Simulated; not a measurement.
# Se4Na4K4, a composed functional: a self-consistent calculation at fixed positions

Program: an electronic-structure code (development build), plane waves with its own PAW datasets. The cell is a known structure type with other elements put in, at an estimated volume, with no exact symmetry. It was generated, and needn't be a real material.

## Input

Lengths are in Å, energies in eV and positions fractional. Keys for the starting density, mixing and convergence are left out.

```yaml
crystal:
  lattice:
    - [8.14625483, -0.00823063, 0.00115377]
    - [-0.00491747, 4.86997632, -0.00409756]
    - [0.00123799, -0.00735795, 8.75671769]
  atoms:
    - { symbol: Se, position: [0.2179, 0.254707, 0.406952] }
    - { symbol: Se, position: [0.266436, 0.780221, 0.896683] }
    - { symbol: Se, position: [0.729458, 0.282645, 0.116954] }
    - { symbol: Se, position: [0.77278, 0.771669, 0.619673] }
    - { symbol: Na, position: [0.360394, 0.267326, 0.079936] }
    - { symbol: Na, position: [0.120792, 0.737781, 0.553962] }
    - { symbol: Na, position: [0.87445, 0.267528, 0.43317] }
    - { symbol: Na, position: [0.67063, 0.748386, 0.946421] }
    - { symbol: K, position: [0.465549, 0.228641, 0.694662] }
    - { symbol: K, position: [0.029604, 0.76164, 0.207825] }
    - { symbol: K, position: [0.971409, 0.2888, 0.800367] }
    - { symbol: K, position: [0.51462, 0.717346, 0.295645] }
kpoints:
  mp_grid: { grid: [3, 4, 2], shift: [0.5, 0.0, 0.0] }
magnetization:
  spin_polarized: false
scf:
  occupations: { method: gaussian, width: 0.0292 }
  lower_state_search: "off"
hamiltonian:
  pseudopotentials: { kind: paw }
  xc: { exchange: pbe, correlation: pbe }
basis:
  ecutwfc: 420
```

## Result

- Free energy: -33985.8925 eV per cell, -2832.1577 eV per atom (its zero depends on the PAW datasets)
- Energy extrapolated to zero smearing: -33985.8925 eV per cell
- Valence electrons: 136
- k-points at the start of the run: 14
- Spin: not polarised

Electrons near each atom are the smooth valence density's integral over a sphere (radii in Å: Se 1.40, Na 1.40, K 1.40). The spheres may overlap, only waves up to 11 Å⁻¹ are summed, and the values aren't ionic charges.

| Atom | Electrons |
|---|---|
| Se 1 | 15.05 |
| Se 2 | 14.98 |
| Se 3 | 15.02 |
| Se 4 | 15.00 |
| Na 5 | 8.26 |
| Na 6 | 8.32 |
| Na 7 | 8.30 |
| Na 8 | 8.29 |
| K 9 | 7.85 |
| K 10 | 7.84 |
| K 11 | 7.84 |
| K 12 | 7.84 |

Long-wave Fourier components of the smooth valence density, as the integral over the cell of the density times exp(-iG·r), in electrons:

| h k l | d, Å | Re | Im |
|---|---|---|---|
| 0 0 1 | 8.757 | -1.09 | -1.14 |
| 1 0 0 | 8.146 | 4.30 | 0.17 |
| 1 0 1 | 5.965 | -17.5 | 3.33 |
| 1 0 -1 | 5.964 | -15.8 | 1.00 |
| 0 1 0 | 4.870 | -2.73 | 0.07 |
| 0 0 2 | 4.378 | 10.5 | -2.33 |
| 0 1 -1 | 4.259 | 19.4 | -2.79 |
| 0 1 1 | 4.253 | -20.9 | 8.04 |
| 1 -1 0 | 4.184 | 0.91 | -4.28 |
| 1 1 0 | 4.176 | -2.44 | -2.28 |
| 2 0 0 | 4.073 | -31.0 | 0.39 |
| 1 0 2 | 3.857 | 33.2 | 0.23 |
| 1 0 -2 | 3.856 | -28.0 | -8.20 |
| 1 -1 1 | 3.777 | -18.1 | -6.49 |

This state isn't known to be the ground state.
